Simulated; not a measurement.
# LiBiF6, a composed functional: a self-consistent calculation at fixed positions

Program: an electronic-structure code (development build), plane waves with its own PAW datasets. The cell is strained, with displaced atoms. It was generated, and needn't be a real material.

## Input

Lengths are in Å, energies in eV and positions fractional. Keys for the starting density, mixing and convergence are left out.

```yaml
crystal:
  lattice:
    - [5.176774, 9.0e-06, 6.0e-06]
    - [-2.588379, 4.48319, 3.1e-05]
    - [1.0e-06, -2.988757, 4.65947]
  atoms:
    - { symbol: Li, position: [0.517463, 0.02581, 0.511812] }
    - { symbol: Bi, position: [0.001068, 0.986587, 0.994405] }
    - { symbol: F, position: [0.401296, 0.211745, 0.240749] }
    - { symbol: F, position: [0.028203, 0.443965, 0.282156] }
    - { symbol: F, position: [0.808283, 0.870571, 0.260934] }
    - { symbol: F, position: [0.593119, 0.759162, 0.755658] }
    - { symbol: F, position: [0.996729, 0.594548, 0.74564] }
    - { symbol: F, position: [0.172056, 0.139216, 0.745593] }
kpoints:
  mp_grid: { grid: [4, 5, 4], shift: [0.0, 0.5, 0.0] }
magnetization:
  spin_polarized: false
scf:
  occupations: { method: fermi_dirac, width: 0.0117 }
  lower_state_search: "off"
hamiltonian:
  pseudopotentials: { kind: paw }
  xc:
    exchange: { pbe: { weight: 1.0, kappa: 0.839, mu: 0.2008 } }
    correlation: pbe
basis:
  ecutwfc: 420
```

## Result

- Free energy: -17408.5871 eV per cell, -2176.0734 eV per atom (its zero depends on the PAW datasets)
- Energy extrapolated to zero smearing: -17408.5871 eV per cell
- Valence electrons: 60
- k-points at the start of the run: 42
- Spin: not polarised

Electrons near each atom are the smooth valence density's integral over a sphere (radii in Å: Li 1.40, Bi 1.40, F 0.96). The spheres may overlap, only waves up to 11 Å⁻¹ are summed, and the values aren't ionic charges.

| Atom | Electrons |
|---|---|
| Li 1 | 2.34 |
| Bi 2 | 14.03 |
| F 3 | 6.75 |
| F 4 | 6.68 |
| F 5 | 6.74 |
| F 6 | 6.75 |
| F 7 | 6.81 |
| F 8 | 6.76 |

Long-wave Fourier components of the smooth valence density, as the integral over the cell of the density times exp(-iG·r), in electrons:

| h k l | d, Å | Re | Im |
|---|---|---|---|
| 0 0 1 | 4.660 | 7.09 | 0.60 |
| 1 0 0 | 4.269 | 15.5 | -0.69 |
| 1 -1 0 | 4.269 | 15.0 | -0.72 |
| 0 1 -1 | 4.269 | 17.8 | 1.51 |
| 0 1 0 | 3.774 | 10.4 | 1.69 |
| 1 0 -1 | 3.774 | 6.28 | -1.32 |
| 1 -1 1 | 3.774 | 11.4 | 0.02 |
| 1 0 1 | 2.756 | 9.56 | 0.45 |
| 1 -1 -1 | 2.756 | 10.2 | -2.50 |
| 0 1 -2 | 2.756 | 10.1 | 0.40 |
| 2 -1 0 | 2.588 | -7.00 | 0.23 |
| 1 1 -1 | 2.588 | -3.61 | -1.77 |
| 1 -2 1 | 2.588 | -3.05 | -2.48 |
| 0 1 1 | 2.372 | -1.46 | 0.49 |

This state isn't known to be the ground state.
